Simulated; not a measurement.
# Nb6Ga4, r2SCAN with spin-orbit coupling: a self-consistent calculation at fixed positions

Program: an electronic-structure code (development build), plane waves with its own PAW datasets. The cell is strained, with displaced atoms. It was generated, and needn't be a real material.

## Input

Lengths are in Å, energies in eV and positions fractional. Keys for the starting density, mixing and convergence are left out.

```yaml
crystal:
  lattice:
    - [6.952367, 0.057096, 0.037316]
    - [0.057096, 6.862328, 0.123711]
    - [0.018868, 0.062552, 3.463284]
  atoms:
    - { symbol: Nb, position: [0.156084, 0.729188, 0.485662] }
    - { symbol: Nb, position: [0.346585, 0.180958, 0.528137] }
    - { symbol: Nb, position: [0.815057, 0.325779, 0.517887] }
    - { symbol: Nb, position: [0.667013, 0.815815, 0.553124] }
    - { symbol: Ga, position: [0.402329, 0.892829, 0.059236] }
    - { symbol: Ga, position: [0.09784, 0.364535, 0.99346] }
    - { symbol: Ga, position: [0.630782, 0.086947, 0.994566] }
    - { symbol: Ga, position: [0.877017, 0.587147, 0.043329] }
    - { symbol: Nb, position: [0.995083, 0.996595, 0.083278] }
    - { symbol: Nb, position: [0.504784, 0.464404, 0.949379] }
kpoints:
  mp_grid: { grid: [3, 3, 5], shift: [0.5, 0.0, 0.0] }
magnetization:
  noncollinear: true
  spin_orbit: true
scf:
  occupations: { method: cold, width: 0.2977 }
hamiltonian:
  pseudopotentials: { kind: paw_fr }
  xc: r2scan
basis:
  ecutwfc: 500
```

## Result

- Free energy: -42501.3257 eV per cell, -4250.1326 eV per atom (its zero depends on the PAW datasets)
- Energy extrapolated to zero smearing: -42501.3334 eV per cell
- Valence electrons: 130
- k-points at the start of the run: 23
- Spin: spinor wavefunctions, with every site's spin moment under 0.01 μB

Electrons near each atom are the smooth valence density's integral over a sphere (radii in Å: Nb 1.40, Ga 1.40). The spheres may overlap, only waves up to 11 Å⁻¹ are summed, and the values aren't ionic charges.

| Atom | Electrons |
|---|---|
| Nb 1 | 11.35 |
| Nb 2 | 11.42 |
| Nb 3 | 11.53 |
| Nb 4 | 11.47 |
| Ga 5 | 12.96 |
| Ga 6 | 12.68 |
| Ga 7 | 13.08 |
| Ga 8 | 12.86 |
| Nb 9 | 11.43 |
| Nb 10 | 11.30 |

Long-wave Fourier components of the smooth valence density, as its integral over the cell times exp(-iG·r), in electrons:

| h k l | d, Å | Re | Im |
|---|---|---|---|
| 1 0 0 | 6.951 | -0.90 | 5.55 |
| 0 1 0 | 6.858 | 4.42 | -2.54 |
| 1 1 0 | 4.922 | -13.2 | -2.94 |
| 1 -1 0 | 4.843 | -14.0 | -4.13 |
| 2 0 0 | 3.476 | 6.81 | -0.95 |
| 0 0 1 | 3.462 | 21.7 | -2.81 |
| 0 2 0 | 3.429 | 2.34 | 9.82 |
| 0 1 1 | 3.136 | 3.91 | -8.68 |
| 2 1 0 | 3.121 | 0.79 | -4.33 |
| 1 0 1 | 3.111 | -1.82 | -4.15 |
| 1 2 0 | 3.095 | 4.37 | 6.41 |
| 1 0 -1 | 3.086 | 3.05 | 8.94 |
| 2 -1 0 | 3.080 | -0.72 | -2.86 |
| 1 -2 0 | 3.056 | -8.99 | 8.64 |

This state isn't known to be the ground state.
